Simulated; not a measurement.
# N6La3V2, PBE: a self-consistent calculation at fixed positions

Program: an electronic-structure code (development build), plane waves with its own PAW datasets. The cell is strained, with displaced atoms. It was generated, and needn't be a real material.

## Input

Lengths are in Å, energies in eV and positions fractional. Keys for the starting density, mixing and convergence are left out.

```yaml
crystal:
  lattice:
    - [0.000858, 3.845401, -0.072554]
    - [3.995133, 0.000858, -0.113052]
    - [2.290612, 2.110924, -10.202122]
  atoms:
    - { symbol: "N", position: [0.909491, 0.413413, 0.16768] }
    - { symbol: "N", position: [0.419902, 0.925182, 0.173921] }
    - { symbol: "N", position: [0.07184, 0.581427, 0.824395] }
    - { symbol: "N", position: [0.587757, 0.083235, 0.824326] }
    - { symbol: La, position: [0.994887, 0.006816, 0.99824] }
    - { symbol: V, position: [0.430549, 0.370389, 0.20559] }
    - { symbol: V, position: [0.60995, 0.594512, 0.793245] }
    - { symbol: "N", position: [0.300022, 0.32613, 0.401274] }
    - { symbol: "N", position: [0.691156, 0.689162, 0.620441] }
    - { symbol: La, position: [0.817398, 0.799945, 0.362568] }
    - { symbol: La, position: [0.161734, 0.177413, 0.641045] }
kpoints:
  mp_grid: { grid: [5, 5, 2], shift: [0.0, 0.0, 0.5] }
magnetization:
  spin_polarized: true
scf:
  occupations: { method: fermi_dirac, width: 0.0112 }
hamiltonian:
  pseudopotentials: { kind: paw }
  xc: pbe
basis:
  ecutwfc: 420
```

## Result

- Free energy: -26892.7376 eV per cell, -2444.7943 eV per atom (its zero depends on the PAW datasets)
- Energy extrapolated to zero smearing: -26892.7371 eV per cell
- Valence electrons: 89
- k-points at the start of the run: 25
- Spin: collinear
- Total spin moment of the cell: about 0.5 μB

Electrons near each atom are the smooth valence density's integral over a sphere (radii in Å: N 1.02, La 1.40, V 1.40). The spheres may overlap, only waves up to 11 Å⁻¹ are summed, and the values aren't ionic charges. The spin moments are the program's own, from other spheres that don't overlap.

| Atom | Electrons | Spin moment, μB |
|---|---|---|
| N 1 | 4.92 | -0.02 |
| N 2 | 4.88 | -0.02 |
| N 3 | 4.92 | 0.00 |
| N 4 | 4.88 | 0.00 |
| La 5 | 8.30 | 0.01 |
| V 6 | 13.23 | 0.25 |
| V 7 | 13.56 | 0.03 |
| N 8 | 4.78 | 0.00 |
| N 9 | 4.91 | 0.00 |
| La 10 | 8.24 | 0.02 |
| La 11 | 8.31 | 0.01 |

Long-wave Fourier components of the smooth valence density, as its integral over the cell times exp(-iG·r), in electrons:

| h k l | d, Å | Re | Im |
|---|---|---|---|
| 0 0 1 | 10.092 | 5.48 | 0.93 |
| 0 0 2 | 5.046 | -22.1 | -0.42 |
| 0 1 1 | 3.958 | -6.82 | -1.84 |
| 0 1 0 | 3.873 | -7.68 | -1.75 |
| 1 0 1 | 3.802 | -6.89 | 3.15 |
| 1 0 0 | 3.750 | -7.68 | 3.04 |
| 0 1 2 | 3.522 | 6.44 | -1.06 |
| 1 0 2 | 3.392 | 10.2 | -1.88 |
| 0 0 3 | 3.364 | -11.3 | -1.76 |
| 0 1 -1 | 3.349 | 9.97 | -0.07 |
| 1 0 -1 | 3.285 | 7.16 | -0.67 |
| 0 1 3 | 2.923 | 19.1 | 4.53 |
| 1 0 3 | 2.837 | 19.1 | -1.09 |
| 1 -1 0 | 2.770 | 18.9 | -3.28 |

This state isn't known to be the ground state.
